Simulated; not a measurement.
# Ir2CaO6Ag3, a composed functional: a self-consistent calculation at fixed positions

Program: an electronic-structure code (development build), plane waves with its own PAW datasets. The cell is a known structure type with other elements put in, at an estimated volume. It was generated, and needn't be a real material.

## Input

Lengths are in Å, energies in eV and positions fractional. Keys for the starting density, mixing and convergence are left out.

```yaml
crystal:
  lattice:
    - [2.74052814, 4.74324339, 0.0]
    - [2.74052814, -4.74324339, 0.0]
    - [1.86571713, 0.0, -6.47878467]
  atoms:
    - { symbol: Ir, position: [0.3339, 0.6661, 0.0] }
    - { symbol: Ir, position: [0.6661, 0.3339, 0.0] }
    - { symbol: Ca, position: [0.0, 0.0, 0.0] }
    - { symbol: O, position: [0.405, 0.405, 0.81] }
    - { symbol: O, position: [0.595, 0.595, 0.19] }
    - { symbol: O, position: [0.727, 0.063, 0.834] }
    - { symbol: O, position: [0.937, 0.273, 0.166] }
    - { symbol: O, position: [0.273, 0.937, 0.166] }
    - { symbol: O, position: [0.063, 0.727, 0.834] }
    - { symbol: Ag, position: [0.832, 0.168, 0.5] }
    - { symbol: Ag, position: [0.168, 0.832, 0.5] }
    - { symbol: Ag, position: [0.5, 0.5, 0.5] }
kpoints:
  mp_grid: { grid: [4, 4, 3], shift: [0.5, 0.5, 0.0] }
magnetization:
  spin_polarized: false
scf:
  occupations: { method: fermi_dirac }
  lower_state_search: "off"
hamiltonian:
  pseudopotentials: { kind: paw }
  xc: { exchange: r2scan, correlation: pbesol }
basis:
  ecutwfc: 500
```

## Result

- Free energy: -52001.2602 eV per cell, -4333.4383 eV per atom (its zero depends on the PAW datasets)
- Energy extrapolated to zero smearing: -52001.1624 eV per cell
- Valence electrons: 137
- k-points at the start of the run: 16
- Spin: not polarised

Electrons near each atom are the smooth valence density's integral over a sphere (radii in Å: Ir 1.40, Ca 1.40, O 0.95, Ag 1.40). The spheres may overlap, only waves up to 11 Å⁻¹ are summed, and the values aren't ionic charges.

| Atom | Electrons |
|---|---|
| Ir 1 | 15.85 |
| Ir 2 | 15.85 |
| Ca 3 | 9.19 |
| O 4 | 5.69 |
| O 5 | 5.69 |
| O 6 | 5.69 |
| O 7 | 5.69 |
| O 8 | 5.69 |
| O 9 | 5.69 |
| Ag 10 | 17.97 |
| Ag 11 | 17.97 |
| Ag 12 | 18.20 |

Long-wave Fourier components of the smooth valence density, as its integral over the cell times exp(-iG·r), in electrons:

| h k l | d, Å | Re | Im |
|---|---|---|---|
| 0 0 1 | 6.479 | 2.37 | 0.00 |
| 1 -1 0 | 4.743 | -6.30 | 0.00 |
| 0 1 0 | 4.605 | -6.44 | 0.00 |
| 1 0 0 | 4.605 | -6.44 | 0.00 |
| 0 1 1 | 4.273 | -4.33 | 0.00 |
| 1 0 1 | 4.273 | -4.33 | 0.00 |
| 1 -1 1 | 3.827 | -5.96 | 0.00 |
| 1 -1 -1 | 3.827 | -5.96 | 0.00 |
| 0 1 -1 | 3.386 | -3.63 | 0.00 |
| 1 0 -1 | 3.386 | -3.63 | 0.00 |
| 0 0 2 | 3.239 | 51.0 | 0.00 |
| 0 1 2 | 3.015 | -3.60 | 0.00 |
| 1 0 2 | 3.015 | -3.60 | 0.00 |
| 1 1 1 | 2.716 | -29.9 | 0.00 |

This state isn't known to be the ground state.
